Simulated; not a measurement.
# K3Si2Re2, r2SCAN: a self-consistent calculation at fixed positions

Program: an electronic-structure code (development build), plane waves with its own PAW datasets. The cell is a known structure type with other elements put in, at an estimated volume. It was generated, and needn't be a real material.

## Input

Lengths are in Å, energies in eV and positions fractional. Keys for the starting density, mixing and convergence are left out.

```yaml
crystal:
  lattice:
    - [0.0, 0.0, 5.018824]
    - [4.152556, 0.0, 0.0]
    - [2.076278, 9.665261, -2.509412]
  atoms:
    - { symbol: K, position: [0.0, 0.5, 0.0] }
    - { symbol: Si, position: [0.3665, 0.6335, 0.733] }
    - { symbol: Si, position: [0.6335, 0.3665, 0.267] }
    - { symbol: Re, position: [0.4357, 0.0643, 0.8714] }
    - { symbol: Re, position: [0.5643, 0.9357, 0.1286] }
    - { symbol: K, position: [0.185, 0.815, 0.37] }
    - { symbol: K, position: [0.815, 0.185, 0.63] }
kpoints:
  mp_grid: { grid: [4, 5, 2], shift: [0.0, 0.5, 0.5] }
magnetization:
  spin_polarized: false
scf:
  occupations: { method: fermi_dirac }
  lower_state_search: "off"
hamiltonian:
  pseudopotentials: { kind: paw }
  xc: r2scan
basis:
  ecutwfc: 500
```

## Result

- Free energy: -27662.3713 eV per cell, -3951.7673 eV per atom (its zero depends on the PAW datasets)
- Energy extrapolated to zero smearing: -27662.2705 eV per cell
- Valence electrons: 65
- k-points at the start of the run: 20
- Spin: not polarised

Electrons near each atom are the smooth valence density's integral over a sphere (radii in Å: K 1.40, Si 1.40, Re 1.40). The spheres may overlap, only waves up to 11 Å⁻¹ are summed, and the values aren't ionic charges.

| Atom | Electrons |
|---|---|
| K 1 | 7.89 |
| Si 2 | 3.34 |
| Si 3 | 3.34 |
| Re 4 | 13.56 |
| Re 5 | 13.56 |
| K 6 | 7.86 |
| K 7 | 7.86 |

Long-wave Fourier components of the smooth valence density, as its integral over the cell times exp(-iG·r), in electrons:

| h k l | d, Å | Re | Im |
|---|---|---|---|
| 0 0 1 | 9.665 | 15.8 | 0.00 |
| 1 0 0 | 4.858 | -12.6 | 0.00 |
| 1 0 -1 | 4.858 | -12.6 | 0.00 |
| 0 0 2 | 4.833 | 0.03 | 0.00 |
| 0 1 0 | 4.060 | 15.5 | 0.00 |
| 0 1 1 | 4.060 | 15.5 | 0.00 |
| 1 0 1 | 3.959 | -9.45 | 0.00 |
| 1 0 -2 | 3.959 | -9.45 | 0.00 |
| 0 1 -1 | 3.490 | -7.18 | 0.00 |
| 0 1 2 | 3.490 | -7.18 | 0.00 |
| 0 0 3 | 3.222 | 1.10 | 0.00 |
| 1 1 0 | 3.199 | -9.47 | 0.00 |
| 1 -1 -1 | 3.199 | -9.47 | 0.00 |
| 1 0 2 | 3.063 | 22.6 | 0.00 |

This state isn't known to be the ground state.
